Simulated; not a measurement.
# ScB2, a composed functional: a self-consistent calculation at fixed positions

Program: an electronic-structure code (development build), plane waves with its own PAW datasets. The cell is strained, with displaced atoms. It was generated, and needn't be a real material.

## Input

Lengths are in Å, energies in eV and positions fractional. Keys for the starting density, mixing and convergence are left out.

```yaml
crystal:
  lattice:
    - [1.548731, 2.673348, -0.007138]
    - [-1.542962, 2.670017, -0.004502]
    - [-0.002946, -0.00751, 3.433889]
  atoms:
    - { symbol: Sc, position: [0.971003, 0.002775, 0.960092] }
    - { symbol: B, position: [0.288597, 0.336316, 0.495071] }
    - { symbol: B, position: [0.664874, 0.691246, 0.506658] }
kpoints:
  mp_grid: { grid: [7, 7, 5], shift: [0.5, 0.5, 0.0] }
magnetization:
  spin_polarized: false
scf:
  occupations: { method: fermi_dirac }
  lower_state_search: "off"
hamiltonian:
  pseudopotentials: { kind: paw }
  xc: { exchange: r2scan, correlation: pbesol }
basis:
  ecutwfc: 500
```

## Result

- Free energy: -2460.9118 eV per cell, -820.3039 eV per atom (its zero depends on the PAW datasets)
- Energy extrapolated to zero smearing: -2460.8986 eV per cell
- Valence electrons: 17
- k-points at the start of the run: 123
- Spin: not polarised

Electrons near each atom are the smooth valence density's integral over a sphere (radii in Å: Sc 1.40, B 1.15). The spheres may overlap, only waves up to 11 Å⁻¹ are summed, and the values aren't ionic charges.

| Atom | Electrons |
|---|---|
| Sc 1 | 10.06 |
| B 2 | 3.38 |
| B 3 | 3.40 |

Long-wave Fourier components of the smooth valence density, as its integral over the cell times exp(-iG·r), in electrons:

| h k l | d, Å | Re | Im |
|---|---|---|---|
| 0 0 1 | 3.434 | 3.42 | 1.83 |
| 1 0 0 | 2.679 | 4.71 | 0.91 |
| 0 1 0 | 2.674 | 4.63 | 0.00 |
| 1 1 0 | 2.672 | 3.99 | 0.84 |
| 1 0 -1 | 2.116 | 4.92 | -0.20 |
| 1 1 -1 | 2.113 | 5.27 | -0.31 |
| 0 1 -1 | 2.110 | 4.86 | -1.20 |
| 0 1 1 | 2.109 | 4.79 | 0.94 |
| 1 0 1 | 2.108 | 4.41 | 1.87 |
| 1 1 1 | 2.104 | 4.95 | 1.79 |
| 0 0 2 | 1.717 | 3.18 | 1.48 |
| 1 -1 0 | 1.546 | 2.52 | 0.51 |
| 2 1 0 | 1.545 | 2.46 | 0.88 |
| 1 2 0 | 1.542 | 2.60 | 0.36 |

This state isn't known to be the ground state.
